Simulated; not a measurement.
# Bi2In2, PBE0 with spin-orbit coupling: a self-consistent calculation at fixed positions

Program: an electronic-structure code (development build), plane waves with its own PAW datasets. The cell matches entry 1527698 of the Crystallography Open Database, at 1.020 times its volume per atom.

## Input

Lengths are in Å, energies in eV and positions fractional. Keys for the starting density, mixing and convergence are left out.

```yaml
crystal:
  lattice:
    - [5.004867, 0.0, 0.0]
    - [0.0, 5.004867, 0.0]
    - [0.0, 0.0, 4.861928]
  atoms:
    - { symbol: Bi, position: [0.0, 0.5, 0.3855] }
    - { symbol: Bi, position: [0.5, 0.0, 0.6145] }
    - { symbol: In, position: [0.0, 0.0, 0.0] }
    - { symbol: In, position: [0.5, 0.5, 0.0] }
kpoints:
  mp_grid: { grid: [2, 2, 2], shift: [0, 0, 0] }
magnetization:
  noncollinear: true
  spin_orbit: true
scf:
  occupations: { method: fermi_dirac }
hamiltonian:
  pseudopotentials: { kind: paw_fr }
  xc: pbe0
basis:
  ecutwfc: 420
```

## Result

The hybrid ran on the mesh above. Its free energy and density were then corrected to a 4×4×4 mesh, by adding the change that a PBE run showed between the two meshes.

- Free energy: -36017.4576 eV per cell, -9004.3644 eV per atom (its zero depends on the PAW datasets)
- Valence electrons: 56
- k-points at the start of the run: 6
- Spin: spinor wavefunctions, with every site's spin moment under 0.01 μB

Electrons near each atom are the smooth valence density's integral over a sphere (radii in Å: Bi 1.40, In 1.40). The spheres may overlap, only waves up to 11 Å⁻¹ are summed, and the values aren't ionic charges.

| Atom | Electrons |
|---|---|
| Bi 1 | 12.85 |
| Bi 2 | 12.85 |
| In 3 | 11.35 |
| In 4 | 11.35 |

Long-wave Fourier components of the smooth valence density, as its integral over the cell times exp(-iG·r), in electrons:

| h k l | d, Å | Re | Im |
|---|---|---|---|
| 0 0 1 | 4.862 | 3.24 | 0.00 |
| 1 1 0 | 3.539 | -1.39 | 0.00 |
| 1 -1 0 | 3.539 | -1.39 | 0.00 |
| 0 1 1 | 3.487 | 0.00 | 12.1 |
| 0 1 -1 | 3.487 | 0.00 | -12.1 |
| 1 0 1 | 3.487 | 0.00 | -12.1 |
| 1 0 -1 | 3.487 | 0.00 | 12.1 |
| 1 1 1 | 2.861 | 25.7 | 0.00 |
| 1 1 -1 | 2.861 | 25.7 | 0.00 |
| 1 -1 1 | 2.861 | 25.7 | 0.00 |
| 1 -1 -1 | 2.861 | 25.7 | 0.00 |
| 0 2 0 | 2.502 | 25.2 | 0.00 |
| 2 0 0 | 2.502 | 25.2 | 0.00 |
| 0 0 2 | 2.431 | 13.8 | 0.00 |

This state isn't known to be the ground state.
